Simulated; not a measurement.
# Fe2O4, PBEsol +U: a self-consistent calculation at fixed positions

Program: an electronic-structure code (development build), plane waves with its own PAW datasets. The cell is a known structure type with other elements put in, at an estimated volume. It was generated, and needn't be a real material.

## Input

Lengths are in Å, energies in eV and positions fractional. Keys for the starting density, mixing and convergence are left out.

```yaml
crystal:
  lattice:
    - [4.46890248, 0.0, 0.0]
    - [0.0, 4.46890248, 0.0]
    - [0.0, 0.0, 2.93764054]
  atoms:
    - { symbol: Fe, position: [0.0, 0.0, 0.0], spin: 4.0 }
    - { symbol: Fe, position: [0.5, 0.5, 0.5], spin: 4.0 }
    - { symbol: O, position: [0.304, 0.304, 0.0] }
    - { symbol: O, position: [0.696, 0.696, 0.0] }
    - { symbol: O, position: [0.804, 0.196, 0.5] }
    - { symbol: O, position: [0.196, 0.804, 0.5] }
kpoints:
  mp_grid: { grid: [4, 4, 6], shift: [0.0, 0.0, 0.5] }
magnetization:
  spin_polarized: true
scf:
  occupations: { method: fermi_dirac }
hamiltonian:
  pseudopotentials: { kind: paw }
  xc: pbesol
  hubbard:
    projectors: all-electron-ortho-atomic
    sites: [{ species: Fe, l: d, u_eff: 5.18 }]
basis:
  ecutwfc: 420
```

## Result

- Free energy: -11131.5628 eV per cell, -1855.2605 eV per atom (its zero depends on the PAW datasets)
- Energy extrapolated to zero smearing: -11131.5409 eV per cell
- Valence electrons: 56
- k-points at the start of the run: 18
- Spin: collinear
- Total spin moment of the cell: about 8.0 μB

Electrons near each atom are the smooth valence density's integral over a sphere (radii in Å: Fe 1.40, O 0.95). The spheres may overlap, only waves up to 11 Å⁻¹ are summed, and the values aren't ionic charges. The spin moments are the program's own, from other spheres that don't overlap.

| Atom | Electrons | Spin moment, μB |
|---|---|---|
| Fe 1 | 16.48 | 3.54 |
| Fe 2 | 16.48 | 3.54 |
| O 3 | 5.67 | 0.04 |
| O 4 | 5.67 | 0.04 |
| O 5 | 5.67 | 0.04 |
| O 6 | 5.67 | 0.04 |

Long-wave Fourier components of the smooth valence density, as its integral over the cell times exp(-iG·r), in electrons:

| h k l | d, Å | Re | Im |
|---|---|---|---|
| 1 1 0 | 3.160 | 24.7 | 0.00 |
| 1 -1 0 | 3.160 | 24.7 | 0.00 |
| 0 1 1 | 2.455 | 14.5 | 0.00 |
| 0 1 -1 | 2.455 | 14.5 | 0.00 |
| 1 0 1 | 2.455 | 14.5 | 0.00 |
| 1 0 -1 | 2.455 | 14.5 | 0.00 |
| 0 2 0 | 2.235 | 7.66 | 0.00 |
| 2 0 0 | 2.235 | 7.66 | 0.00 |
| 1 1 1 | 2.151 | -11.7 | 0.00 |
| 1 1 -1 | 2.151 | -11.7 | 0.00 |
| 1 -1 1 | 2.151 | 11.7 | 0.00 |
| 1 -1 -1 | 2.151 | 11.7 | 0.00 |
| 1 2 0 | 1.999 | 7.11 | 0.00 |
| 1 -2 0 | 1.999 | -7.11 | 0.00 |

This state isn't known to be the ground state.
